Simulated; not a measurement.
# SbRbF6, PBE0: a self-consistent calculation at fixed positions

Program: an electronic-structure code (development build), plane waves with its own PAW datasets. The cell is a known structure type with other elements put in, at an estimated volume. It was generated, and needn't be a real material.

## Input

Lengths are in Å, energies in eV and positions fractional. Keys for the starting density, mixing and convergence are left out.

```yaml
crystal:
  lattice:
    - [3.83257, 2.212733, 2.613692]
    - [-3.83257, 2.212733, 2.613692]
    - [0.0, -4.425475, 2.613692]
  atoms:
    - { symbol: Sb, position: [0.0, 0.0, 0.0] }
    - { symbol: Rb, position: [0.5, 0.5, 0.5] }
    - { symbol: F, position: [0.716, 0.789, 0.103] }
    - { symbol: F, position: [0.103, 0.716, 0.789] }
    - { symbol: F, position: [0.789, 0.103, 0.716] }
    - { symbol: F, position: [0.284, 0.211, 0.897] }
    - { symbol: F, position: [0.897, 0.284, 0.211] }
    - { symbol: F, position: [0.211, 0.897, 0.284] }
kpoints:
  mp_grid: { grid: [2, 2, 2], shift: [0, 0, 0] }
magnetization:
  spin_polarized: false
scf:
  occupations: { method: fermi_dirac }
hamiltonian:
  pseudopotentials: { kind: paw }
  xc: pbe0
basis:
  ecutwfc: 420
```

## Result

The hybrid ran on the mesh above. Its free energy and density were then corrected to a 4×4×4 mesh, by adding the change that a PBE run showed between the two meshes.

- Free energy: -14610.8693 eV per cell, -1826.3587 eV per atom (its zero depends on the PAW datasets)
- Valence electrons: 66
- k-points at the start of the run: 4
- Spin: not polarised

Electrons near each atom are the smooth valence density's integral over a sphere (radii in Å: Sb 1.40, Rb 1.40, F 0.96). The spheres may overlap, only waves up to 11 Å⁻¹ are summed, and the values aren't ionic charges.

| Atom | Electrons |
|---|---|
| Sb 1 | 14.48 |
| Rb 2 | 7.44 |
| F 3 | 6.79 |
| F 4 | 6.79 |
| F 5 | 6.79 |
| F 6 | 6.79 |
| F 7 | 6.79 |
| F 8 | 6.79 |

Long-wave Fourier components of the smooth valence density, as its integral over the cell times exp(-iG·r), in electrons:

| h k l | d, Å | Re | Im |
|---|---|---|---|
| 1 0 0 | 5.066 | 15.9 | 0.00 |
| 0 0 1 | 5.066 | 15.9 | 0.00 |
| 0 1 0 | 5.066 | 15.9 | 0.00 |
| 1 0 -1 | 3.833 | 12.4 | 0.00 |
| 1 -1 0 | 3.833 | 12.4 | 0.00 |
| 0 1 -1 | 3.833 | 12.4 | 0.00 |
| 1 0 1 | 3.376 | 16.5 | 0.00 |
| 1 1 0 | 3.376 | 16.5 | 0.00 |
| 0 1 1 | 3.376 | 16.5 | 0.00 |
| 1 1 -1 | 3.057 | 11.3 | 0.00 |
| 1 -1 1 | 3.057 | 11.3 | 0.00 |
| 1 -1 -1 | 3.057 | 11.3 | 0.00 |
| 1 1 1 | 2.614 | -19.3 | 0.00 |
| 2 0 0 | 2.533 | -4.23 | 0.00 |

This state isn't known to be the ground state.
